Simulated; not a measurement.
# PbNa, PBE: a self-consistent calculation at fixed positions

Program: an electronic-structure code (development build), plane waves with its own PAW datasets. The cell is a known structure type with other elements put in, then strained and with its atoms displaced. It was generated, and needn't be a real material.

## Input

Lengths are in Å, energies in eV and positions fractional. Keys for the starting density, mixing and convergence are left out.

```yaml
crystal:
  lattice:
    - [-0.065329, 2.964054, 2.887173]
    - [2.853077, -0.012486, 2.834329]
    - [2.857334, 2.915467, -0.016742]
  atoms:
    - { symbol: Pb, position: [0.481016, 0.572859, 0.54733] }
    - { symbol: Na, position: [0.952943, 0.947313, 0.127535] }
kpoints:
  mp_grid: { grid: [5, 5, 5], shift: [0.5, 0.0, 0.0] }
magnetization:
  spin_polarized: false
scf:
  occupations: { method: fermi_dirac }
  lower_state_search: "off"
hamiltonian:
  pseudopotentials: { kind: paw }
  xc: pbe
basis:
  ecutwfc: 420
```

## Result

- Free energy: -13391.5199 eV per cell, -6695.7600 eV per atom (its zero depends on the PAW datasets)
- Energy extrapolated to zero smearing: -13391.5009 eV per cell
- Valence electrons: 23
- k-points at the start of the run: 63
- Spin: not polarised

Electrons near each atom are the smooth valence density's integral over a sphere (radii in Å: Pb 1.40, Na 1.40). The spheres may overlap, only waves up to 11 Å⁻¹ are summed, and the values aren't ionic charges.

| Atom | Electrons |
|---|---|
| Pb 1 | 12.08 |
| Na 2 | 8.63 |

Long-wave Fourier components of the smooth valence density, as the integral over the cell of the density times exp(-iG·r), in electrons:

| h k l | d, Å | Re | Im |
|---|---|---|---|
| 1 0 0 | 3.413 | -1.70 | 1.03 |
| 0 0 1 | 3.339 | -3.10 | -2.55 |
| 0 1 0 | 3.331 | -0.88 | 5.90 |
| 1 1 1 | 3.312 | 0.18 | 3.69 |
| 1 0 1 | 2.945 | 12.9 | -4.46 |
| 0 1 1 | 2.887 | 11.0 | -7.82 |
| 1 1 0 | 2.868 | 11.9 | 1.42 |
| 1 -1 0 | 2.083 | 9.30 | 2.30 |
| 2 1 1 | 2.067 | 9.32 | -1.58 |
| 1 0 -1 | 2.060 | 6.58 | 6.63 |
| 0 1 -1 | 2.043 | 6.66 | 4.16 |
| 1 1 2 | 2.041 | 5.65 | -8.01 |
| 1 2 1 | 2.011 | 7.23 | -3.00 |
| 2 0 1 | 1.789 | 1.33 | -0.80 |

This state isn't known to be the ground state.
